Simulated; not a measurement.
# K2H2, r2SCAN: a self-consistent calculation at fixed positions

Program: an electronic-structure code (development build), plane waves with its own PAW datasets. The cell is strained, with displaced atoms. It was generated, and needn't be a real material.

## Input

Lengths are in Å, energies in eV and positions fractional. Keys for the starting density, mixing and convergence are left out.

```yaml
crystal:
  lattice:
    - [-2.942829, 5.765229, 2.953314]
    - [2.887613, -0.007264, 2.912626]
    - [2.884841, 2.855866, -0.004491]
  atoms:
    - { symbol: K, position: [0.986484, 0.985582, 0.038083] }
    - { symbol: K, position: [0.501646, 0.511439, 0.015731] }
    - { symbol: H, position: [0.258297, 0.754246, 0.486358] }
    - { symbol: H, position: [0.748535, 0.238102, 0.531278] }
kpoints:
  mp_grid: { grid: [3, 5, 5], shift: [0.0, 0.5, 0.5] }
magnetization:
  spin_polarized: false
scf:
  occupations: { method: fermi_dirac }
  lower_state_search: "off"
hamiltonian:
  pseudopotentials: { kind: paw }
  xc: r2scan
basis:
  ecutwfc: 500
```

## Result

- Free energy: -3117.9745 eV per cell, -779.4936 eV per atom (its zero depends on the PAW datasets)
- Energy extrapolated to zero smearing: -3117.9745 eV per cell
- Valence electrons: 20
- k-points at the start of the run: 38
- Spin: not polarised

Electrons near each atom are the smooth valence density's integral over a sphere (radii in Å: K 1.40, H 0.66). The spheres may overlap, only waves up to 11 Å⁻¹ are summed, and the values aren't ionic charges.

| Atom | Electrons |
|---|---|
| K 1 | 7.82 |
| K 2 | 7.82 |
| H 3 | 0.60 |
| H 4 | 0.61 |

Long-wave Fourier components of the smooth valence density, as its integral over the cell times exp(-iG·r), in electrons:

| h k l | d, Å | Re | Im |
|---|---|---|---|
| 1 0 0 | 6.748 | -0.10 | 0.72 |
| 0 1 0 | 3.509 | 0.09 | 0.92 |
| 0 1 1 | 3.481 | 0.19 | 0.12 |
| 1 0 1 | 3.459 | -0.25 | -0.24 |
| 2 0 0 | 3.374 | 9.17 | 0.90 |
| 1 -1 0 | 3.343 | 9.19 | 0.39 |
| 0 0 1 | 3.338 | 9.02 | -1.75 |
| 1 1 1 | 3.332 | 9.07 | -1.24 |
| 1 1 0 | 2.925 | 11.5 | 0.46 |
| 1 -1 -1 | 2.900 | 11.3 | 1.94 |
| 2 0 1 | 2.871 | 11.3 | -1.08 |
| 1 0 -1 | 2.674 | 0.02 | 1.05 |
| 2 1 1 | 2.658 | 0.04 | 0.95 |
| 2 -1 0 | 2.657 | 0.00 | 0.12 |

This state isn't known to be the ground state.
